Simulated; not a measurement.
# TaP, CAM-B3LYP: a self-consistent calculation at fixed positions

Program: an electronic-structure code (development build), plane waves with its own PAW datasets. The cell is a known structure type with other elements put in, at an estimated volume. It was generated, and needn't be a real material.

## Input

Lengths are in Å, energies in eV and positions fractional. Keys for the starting density, mixing and convergence are left out.

```yaml
crystal:
  lattice:
    - [0.0, 2.587158, 2.587158]
    - [2.587158, 0.0, 2.587158]
    - [2.587158, 2.587158, 0.0]
  atoms:
    - { symbol: Ta, position: [0.5, 0.5, 0.5] }
    - { symbol: P, position: [0.0, 0.0, 0.0] }
kpoints:
  mp_grid: { grid: [4, 4, 4], shift: [0, 0, 0] }
magnetization:
  spin_polarized: false
scf:
  occupations: { method: fermi_dirac }
hamiltonian:
  pseudopotentials: { kind: paw }
  xc: cam_b3lyp
basis:
  ecutwfc: 420
```

## Result

The hybrid ran on the mesh above. Its free energy and density were then corrected to a 6×6×6 mesh, by adding the change that a BLYP run showed between the two meshes.

- Free energy: -10718.9485 eV per cell, -5359.4742 eV per atom (its zero depends on the PAW datasets)
- Valence electrons: 18
- k-points at the start of the run: 8
- Spin: not polarised

Electrons near each atom are the smooth valence density's integral over a sphere (radii in Å: Ta 1.40, P 1.39). The spheres may overlap, only waves up to 11 Å⁻¹ are summed, and the values aren't ionic charges.

| Atom | Electrons |
|---|---|
| Ta 1 | 11.11 |
| P 2 | 5.02 |

Long-wave Fourier components of the smooth valence density, as the integral over the cell of the density times exp(-iG·r), in electrons:

| h k l | d, Å | Re | Im |
|---|---|---|---|
| 0 1 0 | 2.987 | -4.64 | 0.00 |
| 1 0 0 | 2.987 | -4.64 | 0.00 |
| 1 1 1 | 2.987 | -4.64 | 0.00 |
| 0 0 1 | 2.987 | -4.64 | 0.00 |
| 0 1 1 | 2.587 | 6.54 | 0.00 |
| 1 0 1 | 2.587 | 6.54 | 0.00 |
| 1 1 0 | 2.587 | 6.54 | 0.00 |
| 0 1 -1 | 1.829 | 2.90 | 0.00 |
| 1 0 -1 | 1.829 | 2.90 | 0.00 |
| 1 1 2 | 1.829 | 2.90 | 0.00 |
| 1 2 1 | 1.829 | 2.90 | 0.00 |
| 1 -1 0 | 1.829 | 2.90 | 0.00 |
| 2 1 1 | 1.829 | 2.90 | 0.00 |
| 0 2 1 | 1.560 | -2.01 | 0.00 |

This state isn't known to be the ground state.
